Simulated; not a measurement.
# RuNaO2, r2SCAN with spin-orbit coupling: a self-consistent calculation at fixed positions

Program: an electronic-structure code (development build), plane waves with its own PAW datasets. The cell is strained, with displaced atoms. It was generated, and needn't be a real material.

## Input

Lengths are in Å, energies in eV and positions fractional. Keys for the starting density, mixing and convergence are left out.

```yaml
crystal:
  lattice:
    - [1.490707, 2.601765, 0.012495]
    - [-1.518581, 2.617858, 0.02337]
    - [-0.010516, -1.702156, 5.577766]
  atoms:
    - { symbol: Ru, position: [0.48012, 0.572659, 0.497433], spin: 2, spin_axis: [0.62182, -0.40006, 0.67327] }
    - { symbol: Na, position: [0.03295, 0.041346, 0.016121] }
    - { symbol: O, position: [0.243952, 0.234472, 0.699353] }
    - { symbol: O, position: [0.774978, 0.734405, 0.293912] }
kpoints:
  mp_grid: { grid: [7, 7, 3], shift: [0.5, 0.5, 0.0] }
magnetization:
  noncollinear: true
  spin_orbit: true
scf:
  occupations: { method: cold, width: 0.0226 }
hamiltonian:
  pseudopotentials: { kind: paw_fr }
  xc: r2scan
basis:
  ecutwfc: 500
```

## Result

- Free energy: -8509.2543 eV per cell, -2127.3136 eV per atom (its zero depends on the PAW datasets)
- Energy extrapolated to zero smearing: -8509.2543 eV per cell
- Valence electrons: 37
- k-points at the start of the run: 147
- Spin: spinor wavefunctions
- Total spin moment of the cell: about (0.6, -0.4, 0.7) μB

Electrons near each atom are the smooth valence density's integral over a sphere (radii in Å: Ru 1.40, Na 1.40, O 0.95). The spheres may overlap, only waves up to 11 Å⁻¹ are summed, and the values aren't ionic charges. The spin moments are the program's own, under a smooth weight round each atom that overlaps its neighbours', so an atom can show some of a neighbour's spin and they needn't add up to the total.

| Atom | Electrons | Spin moment (x, y, z), μB |
|---|---|---|
| Ru 1 | 15.62 | 0.46, -0.29, 0.49 |
| Na 2 | 8.48 | 0.00, 0.00, 0.00 |
| O 3 | 5.75 | 0.10, -0.06, 0.10 |
| O 4 | 5.79 | 0.11, -0.07, 0.12 |

Long-wave Fourier components of the smooth valence density, as the integral over the cell of the density times exp(-iG·r), in electrons:

| h k l | d, Å | Re | Im |
|---|---|---|---|
| 0 0 1 | 5.589 | -8.83 | -1.10 |
| 0 0 2 | 2.795 | 8.09 | -1.31 |
| 0 1 0 | 2.593 | -1.43 | 2.05 |
| 1 1 -1 | 2.573 | -0.36 | 0.59 |
| 1 0 0 | 2.565 | -1.29 | -2.34 |
| 1 1 0 | 2.501 | 5.27 | -5.71 |
| 0 1 -1 | 2.491 | 5.67 | -5.18 |
| 1 0 -1 | 2.478 | 6.39 | 0.84 |
| 0 1 1 | 2.234 | 18.3 | -4.21 |
| 1 0 1 | 2.207 | 18.4 | -1.03 |
| 1 1 -2 | 2.202 | 17.8 | -3.92 |
| 1 1 1 | 2.073 | 1.08 | -0.85 |
| 1 0 -2 | 2.052 | 2.22 | -0.91 |
| 0 1 -2 | 2.051 | 3.54 | 2.74 |

This state isn't known to be the ground state.
